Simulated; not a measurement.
# Au4Tm2In2, PBE: a self-consistent calculation at fixed positions

Program: an electronic-structure code (development build), plane waves with its own PAW datasets. The cell is strained, with displaced atoms. It was generated, and needn't be a real material.

## Input

Lengths are in Å, energies in eV and positions fractional. Keys for the starting density, mixing and convergence are left out.

```yaml
crystal:
  lattice:
    - [-3.291534, 0.022359, 3.361054]
    - [3.328143, -0.039351, 3.397663]
    - [-0.06171, 6.727712, -0.016992]
  atoms:
    - { symbol: Au, position: [0.024585, 0.46904, 0.272152] }
    - { symbol: Au, position: [0.467957, 0.018768, 0.777284] }
    - { symbol: Au, position: [0.001183, 0.497, 0.760622] }
    - { symbol: Au, position: [0.481649, 0.982464, 0.244827] }
    - { symbol: Tm, position: [0.978563, 0.024384, 0.492383] }
    - { symbol: Tm, position: [0.466015, 0.499486, 0.006843] }
    - { symbol: In, position: [0.010366, 0.005968, 0.994477] }
    - { symbol: In, position: [0.487727, 0.498837, 0.513873] }
kpoints:
  mp_grid: { grid: [4, 4, 3], shift: [0.0, 0.5, 0.5] }
magnetization:
  spin_polarized: false
scf:
  occupations: { method: fermi_dirac }
  lower_state_search: "off"
hamiltonian:
  pseudopotentials: { kind: paw }
  xc: pbe
basis:
  ecutwfc: 420
```

## Result

- Free energy: -89619.1569 eV per cell, -11202.3946 eV per atom (its zero depends on the PAW datasets)
- Energy extrapolated to zero smearing: -89618.7636 eV per cell
- Valence electrons: 148
- k-points at the start of the run: 24
- Spin: not polarised

Electrons near each atom are the smooth valence density's integral over a sphere (radii in Å: Au 1.40, Tm 1.40, In 1.40). The spheres may overlap, only waves up to 11 Å⁻¹ are summed, and the values aren't ionic charges.

| Atom | Electrons |
|---|---|
| Au 1 | 18.06 |
| Au 2 | 18.04 |
| Au 3 | 18.03 |
| Au 4 | 18.00 |
| Tm 5 | 21.11 |
| Tm 6 | 21.16 |
| In 7 | 11.67 |
| In 8 | 11.58 |

Long-wave Fourier components of the smooth valence density, as the integral over the cell of the density times exp(-iG·r), in electrons:

| h k l | d, Å | Re | Im |
|---|---|---|---|
| 0 0 1 | 6.727 | 2.29 | -0.63 |
| 0 1 0 | 4.755 | -0.15 | -6.88 |
| 1 0 0 | 4.703 | 0.49 | -10.3 |
| 0 1 -1 | 3.914 | -14.2 | 3.71 |
| 1 0 1 | 3.872 | -21.7 | -6.27 |
| 0 1 1 | 3.852 | -12.9 | 1.39 |
| 1 0 -1 | 3.837 | -19.9 | -6.40 |
| 1 1 0 | 3.379 | -1.39 | -1.47 |
| 0 0 2 | 3.363 | -0.14 | 8.07 |
| 1 -1 0 | 3.309 | -0.79 | 9.22 |
| 1 1 -1 | 3.026 | 0.03 | 2.81 |
| 1 1 1 | 3.014 | -3.79 | 1.42 |
| 1 -1 1 | 2.991 | 6.38 | -3.59 |
| 1 -1 -1 | 2.948 | -8.64 | -2.53 |

This state isn't known to be the ground state. Spin polarisation was switched off, and a magnetic state may lie much lower.
